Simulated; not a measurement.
# F6Ti2, LDA: a self-consistent calculation at fixed positions

Program: an electronic-structure code (development build), plane waves with its own PAW datasets. The cell is a slab in vacuum. It was generated, and needn't be a real material.

## Input

Lengths are in Å, energies in eV and positions fractional. Keys for the starting density, mixing and convergence are left out.

```yaml
crystal:
  lattice:
    - [5.444245, 0.0, 0.0]
    - [-2.819766, -4.940287, 0.0]
    - [0.0, 0.0, 12.280664]
  atoms:
    - { symbol: F, position: [0.047223, 0.51714, 0.336404] }
    - { symbol: F, position: [0.675231, 0.987385, 0.335702] }
    - { symbol: F, position: [0.483021, 0.418426, 0.337358] }
    - { symbol: F, position: [0.372979, 0.058414, 0.15211] }
    - { symbol: F, position: [0.805902, 0.6289, 0.134091] }
    - { symbol: F, position: [0.973533, 0.223577, 0.139242] }
    - { symbol: Ti, position: [0.017031, 0.959251, 0.0551] }
    - { symbol: Ti, position: [0.696148, 0.266257, 0.233503] }
kpoints:
  mp_grid: { grid: [4, 4, 1], shift: [0.5, 0.5, 0.0] }
magnetization:
  spin_polarized: true
  magnetic_field: 251.92
scf:
  occupations: { method: fermi_dirac, width: 0.0101 }
hamiltonian:
  pseudopotentials: { kind: paw }
  xc: lda
basis:
  ecutwfc: 420
```

## Result

- Free energy: -9663.8807 eV per cell, -1207.9851 eV per atom (its zero depends on the PAW datasets)
- Energy extrapolated to zero smearing: -9663.8784 eV per cell
- Valence electrons: 66
- k-points at the start of the run: 8
- Spin: collinear
- Total spin moment of the cell: about 2.0 μB

Electrons near each atom are the smooth valence density's integral over a sphere (radii in Å: F 0.96, Ti 1.40). The spheres may overlap, only waves up to 11 Å⁻¹ are summed, and the values aren't ionic charges. The spin moments are the program's own, from other spheres that don't overlap.

| Atom | Electrons | Spin moment, μB |
|---|---|---|
| F 1 | 6.52 | -0.01 |
| F 2 | 6.54 | 0.00 |
| F 3 | 6.51 | 0.00 |
| F 4 | 6.71 | 0.00 |
| F 5 | 6.67 | -0.01 |
| F 6 | 6.70 | 0.00 |
| Ti 7 | 11.01 | 1.09 |
| Ti 8 | 11.12 | 0.03 |

Long-wave Fourier components of the smooth valence density, as the integral over the cell of the density times exp(-iG·r), in electrons:

| h k l | d, Å | Re | Im |
|---|---|---|---|
| 0 0 1 | 12.281 | 13.7 | -49.3 |
| 0 0 2 | 6.140 | -15.6 | -10.1 |
| 0 1 0 | 4.940 | 5.12 | -12.8 |
| 1 -1 0 | 4.808 | -2.10 | -7.88 |
| 1 0 0 | 4.728 | 7.14 | 13.2 |
| 0 1 1 | 4.583 | -0.56 | 0.32 |
| 0 1 -1 | 4.583 | 25.3 | -0.33 |
| 1 -1 1 | 4.477 | 3.90 | -1.33 |
| 1 -1 -1 | 4.477 | 14.0 | -16.3 |
| 1 0 1 | 4.412 | 24.7 | 0.09 |
| 1 0 -1 | 4.412 | 0.47 | 0.71 |
| 0 0 3 | 4.094 | 3.90 | -8.79 |
| 0 1 2 | 3.849 | 5.74 | -0.19 |
| 0 1 -2 | 3.849 | 10.2 | 23.7 |

This state isn't known to be the ground state.
